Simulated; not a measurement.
# Er6Cr2Ge2, r2SCAN: a self-consistent calculation at fixed positions

Program: an electronic-structure code (development build), plane waves with its own PAW datasets. The cell is a known structure type with other elements put in, at an estimated volume. It was generated, and needn't be a real material.

## Input

Lengths are in Å, energies in eV and positions fractional. Keys for the starting density, mixing and convergence are left out.

```yaml
crystal:
  lattice:
    - [6.390949, 0.0, 0.0]
    - [-3.195475, 5.534727, 0.0]
    - [-3.195475, 1.844909, 6.396234]
  atoms:
    - { symbol: Er, position: [0.9112, 0.7188, 0.7446] }
    - { symbol: Er, position: [0.2812, 0.4478, 0.7446] }
    - { symbol: Er, position: [0.5522, 0.0888, 0.7446] }
    - { symbol: Er, position: [0.0888, 0.2812, 0.2554] }
    - { symbol: Er, position: [0.7188, 0.5522, 0.2554] }
    - { symbol: Er, position: [0.4478, 0.9112, 0.2554] }
    - { symbol: Cr, position: [0.3302, 0.6698, 0.9906] }
    - { symbol: Cr, position: [0.6698, 0.3302, 0.0094] }
    - { symbol: Ge, position: [0.059, 0.941, 0.177] }
    - { symbol: Ge, position: [0.941, 0.059, 0.823] }
kpoints:
  mp_grid: { grid: [4, 4, 3], shift: [0.0, 0.0, 0.0] }
magnetization:
  spin_polarized: false
scf:
  occupations: { method: fermi_dirac, width: 0.059 }
  lower_state_search: standard
hamiltonian:
  pseudopotentials: { kind: paw }
  xc: r2scan
basis:
  ecutwfc: 500
```

## Result

- Free energy: -87938.9335 eV per cell, -8793.8933 eV per atom (its zero depends on the PAW datasets)
- Energy extrapolated to zero smearing: -87938.5178 eV per cell
- Valence electrons: 188
- k-points at the start of the run: 26
- Spin: not polarised

Electrons near each atom are the smooth valence density's integral over a sphere (radii in Å: Er 1.40, Cr 1.40, Ge 1.40). The spheres may overlap, only waves up to 11 Å⁻¹ are summed, and the values aren't ionic charges.

| Atom | Electrons |
|---|---|
| Er 1 | 20.30 |
| Er 2 | 20.30 |
| Er 3 | 20.30 |
| Er 4 | 20.30 |
| Er 5 | 20.30 |
| Er 6 | 20.30 |
| Cr 7 | 13.68 |
| Cr 8 | 13.68 |
| Ge 9 | 13.65 |
| Ge 10 | 13.65 |

Long-wave Fourier components of the smooth valence density, as its integral over the cell times exp(-iG·r), in electrons:

| h k l | d, Å | Re | Im |
|---|---|---|---|
| 0 0 1 | 6.396 | 32.9 | 0.00 |
| 0 1 1 | 4.794 | 0.59 | 0.00 |
| 1 0 -1 | 4.794 | 0.59 | 0.00 |
| 1 -1 0 | 4.794 | 0.59 | 0.00 |
| 0 1 -1 | 3.625 | -2.84 | 0.00 |
| 1 0 1 | 3.625 | -2.84 | 0.00 |
| 1 -1 -2 | 3.625 | -2.84 | 0.00 |
| 0 0 2 | 3.198 | -83.9 | 0.00 |
| 1 1 0 | 3.196 | -3.87 | 0.00 |
| 2 -1 -1 | 3.196 | -3.87 | 0.00 |
| 1 -2 -1 | 3.196 | -3.87 | 0.00 |
| 1 0 -2 | 3.154 | -8.21 | 0.00 |
| 0 1 2 | 3.154 | -8.21 | 0.00 |
| 1 -1 1 | 3.154 | -8.21 | 0.00 |

This state isn't known to be the ground state.
